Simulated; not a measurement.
# Pt6Eu2P2, PBE: a self-consistent calculation at fixed positions

Program: an electronic-structure code (development build), plane waves with its own PAW datasets. The cell is a crystal's, with a point defect. It was generated, and needn't be a real material.

## Input

Lengths are in Å, energies in eV and positions fractional. Keys for the starting density, mixing and convergence are left out.

```yaml
crystal:
  lattice:
    - [5.813, -0.034695, -0.023417]
    - [-0.034695, 5.819873, 0.012337]
    - [-0.022098, 0.011642, 5.506279]
  atoms:
    - { symbol: Pt, position: [0.047827, 0.52618, 0.095886] }
    - { symbol: Pt, position: [0.523939, 0.980699, 0.854717] }
    - { symbol: Pt, position: [0.248931, 0.303878, 0.459397] }
    - { symbol: Pt, position: [0.195005, 0.780283, 0.478523] }
    - { symbol: Pt, position: [0.73061, 0.700782, 0.485078] }
    - { symbol: Eu, position: [0.765622, 0.236542, 0.563502] }
    - { symbol: Eu, position: [0.020858, 0.989705, 0.995867] }
    - { symbol: Pt, position: [0.516742, 0.507072, 0.017856] }
    - { symbol: P, position: [0.01314, 0.566939, 0.727606] }
    - { symbol: P, position: [0.499369, 0.979408, 0.232077] }
kpoints:
  mp_grid: { grid: [3, 3, 3], shift: [0.5, 0.5, 0.0] }
magnetization:
  spin_polarized: false
scf:
  occupations: { method: fermi_dirac }
  lower_state_search: "off"
hamiltonian:
  pseudopotentials: { kind: paw }
  xc: pbe
basis:
  ecutwfc: 420
```

## Result

- Free energy: -94173.1533 eV per cell, -9417.3153 eV per atom (its zero depends on the PAW datasets)
- Energy extrapolated to zero smearing: -94172.3279 eV per cell
- Valence electrons: 152
- k-points at the start of the run: 14
- Spin: not polarised

Electrons near each atom are the smooth valence density's integral over a sphere (radii in Å: Pt 1.40, Eu 1.40, P 1.39). The spheres may overlap, only waves up to 11 Å⁻¹ are summed, and the values aren't ionic charges.

| Atom | Electrons |
|---|---|
| Pt 1 | 17.35 |
| Pt 2 | 17.28 |
| Pt 3 | 16.93 |
| Pt 4 | 17.23 |
| Pt 5 | 17.12 |
| Eu 6 | 15.10 |
| Eu 7 | 14.85 |
| Pt 8 | 16.67 |
| P 9 | 6.11 |
| P 10 | 5.17 |

Long-wave Fourier components of the smooth valence density, as its integral over the cell times exp(-iG·r), in electrons:

| h k l | d, Å | Re | Im |
|---|---|---|---|
| 0 1 0 | 5.819 | -6.91 | 9.37 |
| 1 0 0 | 5.813 | 2.83 | -3.46 |
| 0 0 1 | 5.506 | -7.04 | 0.17 |
| 1 -1 0 | 4.137 | -4.12 | -1.06 |
| 1 1 0 | 4.088 | -5.22 | 5.37 |
| 1 0 -1 | 4.013 | 8.05 | 9.50 |
| 0 1 1 | 4.008 | 5.03 | 17.6 |
| 0 1 -1 | 3.991 | -2.26 | -14.5 |
| 1 0 1 | 3.982 | -15.7 | -11.3 |
| 1 -1 -1 | 3.321 | 4.02 | 13.1 |
| 1 -1 1 | 3.294 | 1.10 | -6.72 |
| 1 1 -1 | 3.287 | 4.27 | -0.57 |
| 1 1 1 | 3.278 | 8.40 | 3.67 |
| 0 2 0 | 2.910 | 6.84 | 1.40 |

This state isn't known to be the ground state.
